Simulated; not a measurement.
# Hg4Pd2, r2SCAN: a self-consistent calculation at fixed positions

Program: an electronic-structure code (development build), plane waves with its own PAW datasets. The cell is a known structure type with other elements put in, at an estimated volume. It was generated, and needn't be a real material.

## Input

Lengths are in Å, energies in eV and positions fractional. Keys for the starting density, mixing and convergence are left out.

```yaml
crystal:
  lattice:
    - [5.81221542, 0.0, 0.0]
    - [0.0, 6.54070832, 0.0]
    - [0.0, 0.0, 3.14205632]
  atoms:
    - { symbol: Hg, position: [0.18, 0.36, 0.0] }
    - { symbol: Hg, position: [0.82, 0.64, 0.0] }
    - { symbol: Hg, position: [0.68, 0.14, 0.5] }
    - { symbol: Hg, position: [0.32, 0.86, 0.5] }
    - { symbol: Pd, position: [0.0, 0.0, 0.0] }
    - { symbol: Pd, position: [0.5, 0.5, 0.5] }
kpoints:
  mp_grid: { grid: [3, 3, 6], shift: [0.0, 0.5, 0.0] }
magnetization:
  spin_polarized: false
scf:
  occupations: { method: methfessel_paxton, width: 0.087 }
  lower_state_search: "off"
hamiltonian:
  pseudopotentials: { kind: paw }
  xc: r2scan
basis:
  ecutwfc: 500
```

## Result

- Free energy: -69281.8170 eV per cell, -11546.9695 eV per atom (its zero depends on the PAW datasets)
- Energy extrapolated to zero smearing: -69281.8164 eV per cell
- Valence electrons: 116
- k-points at the start of the run: 16
- Spin: not polarised

Electrons near each atom are the smooth valence density's integral over a sphere (radii in Å: Hg 1.40, Pd 1.40). The spheres may overlap, only waves up to 11 Å⁻¹ are summed, and the values aren't ionic charges.

| Atom | Electrons |
|---|---|
| Hg 1 | 18.75 |
| Hg 2 | 18.75 |
| Hg 3 | 18.75 |
| Hg 4 | 18.75 |
| Pd 5 | 17.58 |
| Pd 6 | 17.58 |

Long-wave Fourier components of the smooth valence density, as its integral over the cell times exp(-iG·r), in electrons:

| h k l | d, Å | Re | Im |
|---|---|---|---|
| 1 1 0 | 4.345 | 12.0 | 0.00 |
| 1 -1 0 | 4.345 | 12.0 | 0.00 |
| 0 2 0 | 3.270 | 14.9 | 0.00 |
| 2 0 0 | 2.906 | -8.27 | 0.00 |
| 1 2 0 | 2.850 | 42.5 | 0.00 |
| 1 -2 0 | 2.850 | -42.5 | 0.00 |
| 0 1 1 | 2.832 | -8.05 | 0.00 |
| 0 1 -1 | 2.832 | -8.05 | 0.00 |
| 1 0 1 | 2.764 | 41.6 | 0.00 |
| 1 0 -1 | 2.764 | 41.6 | 0.00 |
| 2 1 0 | 2.656 | -26.6 | 0.00 |
| 2 -1 0 | 2.656 | 26.6 | 0.00 |
| 1 1 1 | 2.546 | -29.8 | 0.00 |
| 1 1 -1 | 2.546 | -29.8 | 0.00 |

This state isn't known to be the ground state.
